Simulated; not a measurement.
# SmTi3, PBE: a self-consistent calculation at fixed positions

Program: an electronic-structure code (development build), plane waves with its own PAW datasets. The system is an isolated atom, molecule or cluster in a periodic box.

## Input

Lengths are in Å, energies in eV and positions fractional. Keys for the starting density, mixing and convergence are left out.

```yaml
crystal:
  lattice:
    - [11.901266, 0.0, 0.0]
    - [0.0, 11.901266, 0.0]
    - [0.0, 0.0, 11.901266]
  atoms:
    - { symbol: Sm, position: [0.5, 0.5, 0.5] }
    - { symbol: Ti, position: [0.327776278, 0.599433283, 0.621244706] }
    - { symbol: Ti, position: [0.672223722, 0.599433283, 0.621244706] }
    - { symbol: Ti, position: [0.5, 0.301133257, 0.621244706] }
kpoints:
  mp_grid: { grid: [1, 1, 1], shift: [0.0, 0.0, 0.0] }
magnetization:
  spin_polarized: false
scf:
  occupations: { method: fermi_dirac }
  lower_state_search: "off"
hamiltonian:
  pseudopotentials: { kind: paw }
  xc: pbe
basis:
  ecutwfc: 420
```

## Result

- Free energy: -15723.8144 eV per cell, -3930.9536 eV per atom (its zero depends on the PAW datasets)
- Energy extrapolated to zero smearing: -15723.2566 eV per cell
- Valence electrons: 52
- k-points at the start of the run: 1
- Spin: not polarised

Electrons near each atom are the smooth valence density's integral over a sphere (radii in Å: Sm 1.40, Ti 1.40). The spheres may overlap, only waves up to 11 Å⁻¹ are summed, and the values aren't ionic charges.

| Atom | Electrons |
|---|---|
| Sm 1 | 13.90 |
| Ti 2 | 10.48 |
| Ti 3 | 10.48 |
| Ti 4 | 10.48 |

Long-wave Fourier components of the smooth valence density, as its integral over the cell times exp(-iG·r), in electrons:

| h k l | d, Å | Re | Im |
|---|---|---|---|
| 0 0 1 | 11.901 | -40.2 | 24.0 |
| 0 1 0 | 11.901 | -37.5 | 2.51 |
| 1 0 0 | 11.901 | -37.5 | 0.00 |
| 0 1 1 | 8.415 | 28.4 | -16.7 |
| 0 1 -1 | 8.415 | 31.7 | 13.3 |
| 1 0 1 | 8.415 | 30.1 | -15.0 |
| 1 0 -1 | 8.415 | 30.1 | 15.0 |
| 1 1 0 | 8.415 | 26.5 | 4.36 |
| 1 -1 0 | 8.415 | 26.5 | -4.36 |
| 1 1 1 | 6.871 | -25.2 | 5.17 |
| 1 1 -1 | 6.871 | -19.4 | -11.2 |
| 1 -1 1 | 6.871 | -19.4 | 11.2 |
| 1 -1 -1 | 6.871 | -25.2 | -5.17 |
| 0 0 2 | 5.951 | 15.0 | -30.8 |

This state isn't known to be the ground state.
